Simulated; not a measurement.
# O4Fe2H8Ta4, PBE: a self-consistent calculation at fixed positions

Program: an electronic-structure code (development build), plane waves with its own PAW datasets. The cell is a slab in vacuum. It was generated, and needn't be a real material.

## Input

Lengths are in Å, energies in eV and positions fractional. Keys for the starting density, mixing and convergence are left out.

```yaml
crystal:
  lattice:
    - [5.245139, 0.0, 0.0]
    - [-0.5035, 5.073443, 0.0]
    - [0.0, 0.0, 18.573987]
  atoms:
    - { symbol: O, position: [0.286206, 0.78847, 0.091126] }
    - { symbol: O, position: [0.370806, 0.869221, 0.27567] }
    - { symbol: O, position: [0.791996, 0.278465, 0.090783] }
    - { symbol: O, position: [0.87284, 0.364652, 0.280802] }
    - { symbol: Fe, position: [0.048844, 0.045129, 0.09347] }
    - { symbol: Fe, position: [0.125788, 0.1062, 0.27221] }
    - { symbol: H, position: [0.427357, 0.803548, 0.068737] }
    - { symbol: H, position: [0.500987, 0.87152, 0.24823] }
    - { symbol: H, position: [0.279192, 0.664631, 0.116505] }
    - { symbol: H, position: [0.370885, 0.749705, 0.300751] }
    - { symbol: H, position: [0.667644, 0.274799, 0.117642] }
    - { symbol: H, position: [0.75922, 0.364818, 0.302079] }
    - { symbol: H, position: [0.815377, 0.408594, 0.06672] }
    - { symbol: H, position: [0.889157, 0.496424, 0.249912] }
    - { symbol: Ta, position: [0.323118, 0.322383, 0.173276] }
    - { symbol: Ta, position: [0.411838, 0.384041, 0.36032] }
    - { symbol: Ta, position: [0.766344, 0.764124, 0.009275] }
    - { symbol: Ta, position: [0.844283, 0.85782, 0.194639] }
kpoints:
  mp_grid: { grid: [4, 4, 1], shift: [0.5, 0.0, 0.0] }
magnetization:
  spin_polarized: false
scf:
  occupations: { method: fermi_dirac }
  lower_state_search: "off"
hamiltonian:
  pseudopotentials: { kind: paw }
  xc: pbe
basis:
  ecutwfc: 420
```

## Result

- Free energy: -51049.0065 eV per cell, -2836.0559 eV per atom (its zero depends on the PAW datasets)
- Energy extrapolated to zero smearing: -51048.7102 eV per cell
- Valence electrons: 116
- k-points at the start of the run: 8
- Spin: not polarised

Electrons near each atom are the smooth valence density's integral over a sphere (radii in Å: O 0.95, Fe 1.40, H 0.66, Ta 1.40). The spheres may overlap, only waves up to 11 Å⁻¹ are summed, and the values aren't ionic charges.

| Atom | Electrons |
|---|---|
| O 1 | 6.33 |
| O 2 | 6.36 |
| O 3 | 6.35 |
| O 4 | 6.35 |
| Fe 5 | 16.61 |
| Fe 6 | 16.58 |
| H 7 | 1.47 |
| H 8 | 1.45 |
| H 9 | 1.71 |
| H 10 | 1.78 |
| H 11 | 1.56 |
| H 12 | 2.02 |
| H 13 | 1.65 |
| H 14 | 1.34 |
| Ta 15 | 11.19 |
| Ta 16 | 10.90 |
| Ta 17 | 10.93 |
| Ta 18 | 11.24 |

Long-wave Fourier components of the smooth valence density, as its integral over the cell times exp(-iG·r), in electrons:

| h k l | d, Å | Re | Im |
|---|---|---|---|
| 0 0 1 | 18.574 | 36.3 | -82.3 |
| 0 0 2 | 9.287 | -23.2 | -25.8 |
| 0 0 3 | 6.191 | 7.98 | -3.08 |
| 1 0 0 | 5.220 | 16.0 | -9.53 |
| 0 1 0 | 5.073 | 18.9 | -9.88 |
| 1 0 1 | 5.025 | 0.31 | -1.59 |
| 1 0 -1 | 5.025 | 30.5 | 20.8 |
| 0 1 1 | 4.894 | -0.05 | -3.46 |
| 0 1 -1 | 4.894 | 30.0 | 24.3 |
| 0 0 4 | 4.644 | 2.11 | -22.6 |
| 1 0 2 | 4.550 | -0.22 | -0.17 |
| 1 0 -2 | 4.550 | -5.73 | 33.0 |
| 0 1 2 | 4.452 | -0.85 | -0.71 |
| 0 1 -2 | 4.452 | -8.97 | 31.9 |

This state isn't known to be the ground state.
